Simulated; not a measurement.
# BaAlGeH, PBE: a self-consistent calculation at fixed positions

Program: an electronic-structure code (development build), plane waves with its own PAW datasets. The cell is strained, with displaced atoms. It was generated, and needn't be a real material.

## Input

Lengths are in Å, energies in eV and positions fractional. Keys for the starting density, mixing and convergence are left out.

```yaml
crystal:
  lattice:
    - [2.25397, 3.859125, 0.001266]
    - [-2.238635, 3.850271, -0.000851]
    - [0.002542, 0.000287, 5.345245]
  atoms:
    - { symbol: Ba, position: [0.006949, 0.034392, 0.981565] }
    - { symbol: Al, position: [0.638745, 0.670352, 0.543954] }
    - { symbol: Ge, position: [0.344089, 0.296962, 0.462622] }
    - { symbol: H, position: [0.654902, 0.658652, 0.886304] }
kpoints:
  mp_grid: { grid: [5, 5, 4], shift: [0.0, 0.5, 0.0] }
magnetization:
  spin_polarized: false
scf:
  occupations: { method: fermi_dirac }
  lower_state_search: "off"
hamiltonian:
  pseudopotentials: { kind: paw }
  xc: pbe
basis:
  ecutwfc: 420
```

## Result

- Free energy: -10799.7696 eV per cell, -2699.9424 eV per atom (its zero depends on the PAW datasets)
- Energy extrapolated to zero smearing: -10799.7691 eV per cell
- Valence electrons: 28
- k-points at the start of the run: 51
- Spin: not polarised

Electrons near each atom are the smooth valence density's integral over a sphere (radii in Å: Ba 1.40, Al 1.40, Ge 1.40, H 0.66). The spheres may overlap, only waves up to 11 Å⁻¹ are summed, and the values aren't ionic charges.

| Atom | Electrons |
|---|---|
| Ba 1 | 7.38 |
| Al 2 | 2.05 |
| Ge 3 | 12.95 |
| H 4 | 0.67 |

Long-wave Fourier components of the smooth valence density, as its integral over the cell times exp(-iG·r), in electrons:

| h k l | d, Å | Re | Im |
|---|---|---|---|
| 0 0 1 | 5.345 | -6.24 | -0.98 |
| 1 0 0 | 3.888 | -2.37 | -7.91 |
| 0 1 0 | 3.875 | 0.66 | -10.1 |
| 1 1 0 | 3.855 | -2.93 | 5.53 |
| 1 0 1 | 3.146 | 6.64 | 9.27 |
| 1 0 -1 | 3.143 | 11.6 | 6.62 |
| 0 1 -1 | 3.138 | 9.05 | 7.75 |
| 0 1 1 | 3.136 | 3.63 | 9.22 |
| 1 1 1 | 3.127 | 12.2 | -6.82 |
| 1 1 -1 | 3.126 | 7.07 | -10.1 |
| 0 0 2 | 2.673 | 10.8 | 5.22 |
| 1 -1 0 | 2.246 | 9.70 | -2.03 |
| 2 1 0 | 2.235 | 9.89 | 0.38 |
| 1 2 0 | 2.227 | 9.13 | 2.36 |

This state isn't known to be the ground state.
